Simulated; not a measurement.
# Sr2Mg2F8, r2SCAN: a self-consistent calculation at fixed positions

Program: an electronic-structure code (development build), plane waves with its own PAW datasets. The cell is strained, with displaced atoms. It was generated, and needn't be a real material.

## Input

Lengths are in Å, energies in eV and positions fractional. Keys for the starting density, mixing and convergence are left out.

```yaml
crystal:
  lattice:
    - [3.919703, -0.003119, 0.015927]
    - [1.965591, -7.246558, 0.012703]
    - [-0.022809, 0.003689, -5.640103]
  atoms:
    - { symbol: Sr, position: [0.359673, 0.311751, 0.967646] }
    - { symbol: Sr, position: [0.663365, 0.679309, 0.443189] }
    - { symbol: Mg, position: [0.917082, 0.179177, 0.397533] }
    - { symbol: Mg, position: [0.075772, 0.835399, 0.906014] }
    - { symbol: F, position: [0.843225, 0.320753, 0.684524] }
    - { symbol: F, position: [0.169046, 0.686895, 0.197325] }
    - { symbol: F, position: [0.032932, 0.936848, 0.575313] }
    - { symbol: F, position: [0.970945, 0.061911, 0.074826] }
    - { symbol: F, position: [0.792742, 0.399668, 0.209506] }
    - { symbol: F, position: [0.205156, 0.597142, 0.714014] }
    - { symbol: F, position: [0.417028, 0.166657, 0.387439] }
    - { symbol: F, position: [0.585325, 0.826555, 0.894519] }
kpoints:
  mp_grid: { grid: [5, 3, 3], shift: [0.5, 0.0, 0.5] }
magnetization:
  spin_polarized: false
scf:
  occupations: { method: fermi_dirac }
  lower_state_search: "off"
hamiltonian:
  pseudopotentials: { kind: paw }
  xc: r2scan
basis:
  ecutwfc: 500
```

## Result

- Free energy: -17465.9011 eV per cell, -1455.4918 eV per atom (its zero depends on the PAW datasets)
- Energy extrapolated to zero smearing: -17465.9011 eV per cell
- Valence electrons: 96
- k-points at the start of the run: 23
- Spin: not polarised

Electrons near each atom are the smooth valence density's integral over a sphere (radii in Å: Sr 1.40, Mg 1.40, F 0.96). The spheres may overlap, only waves up to 11 Å⁻¹ are summed, and the values aren't ionic charges.

| Atom | Electrons |
|---|---|
| Sr 1 | 8.00 |
| Sr 2 | 8.01 |
| Mg 3 | 10.14 |
| Mg 4 | 10.08 |
| F 5 | 6.78 |
| F 6 | 6.79 |
| F 7 | 6.78 |
| F 8 | 6.80 |
| F 9 | 6.81 |
| F 10 | 6.77 |
| F 11 | 6.79 |
| F 12 | 6.79 |

Long-wave Fourier components of the smooth valence density, as its integral over the cell times exp(-iG·r), in electrons:

| h k l | d, Å | Re | Im |
|---|---|---|---|
| 0 1 0 | 7.245 | 4.32 | -0.33 |
| 0 0 1 | 5.640 | 0.43 | -1.79 |
| 0 1 -1 | 4.453 | 11.6 | 6.78 |
| 0 1 1 | 4.448 | -9.70 | 7.04 |
| 1 1 0 | 3.785 | 19.6 | -0.65 |
| 1 0 0 | 3.782 | 18.0 | 0.49 |
| 0 2 0 | 3.623 | -18.1 | 0.59 |
| 1 1 -1 | 3.155 | 6.46 | 9.11 |
| 1 0 -1 | 3.152 | -5.95 | -8.40 |
| 1 1 1 | 3.131 | -5.31 | 8.57 |
| 1 0 1 | 3.130 | 4.38 | -7.08 |
| 0 2 -1 | 3.050 | 15.9 | 14.4 |
| 0 2 1 | 3.046 | -15.8 | 17.8 |
| 1 2 0 | 3.046 | -2.38 | 0.61 |

This state isn't known to be the ground state.
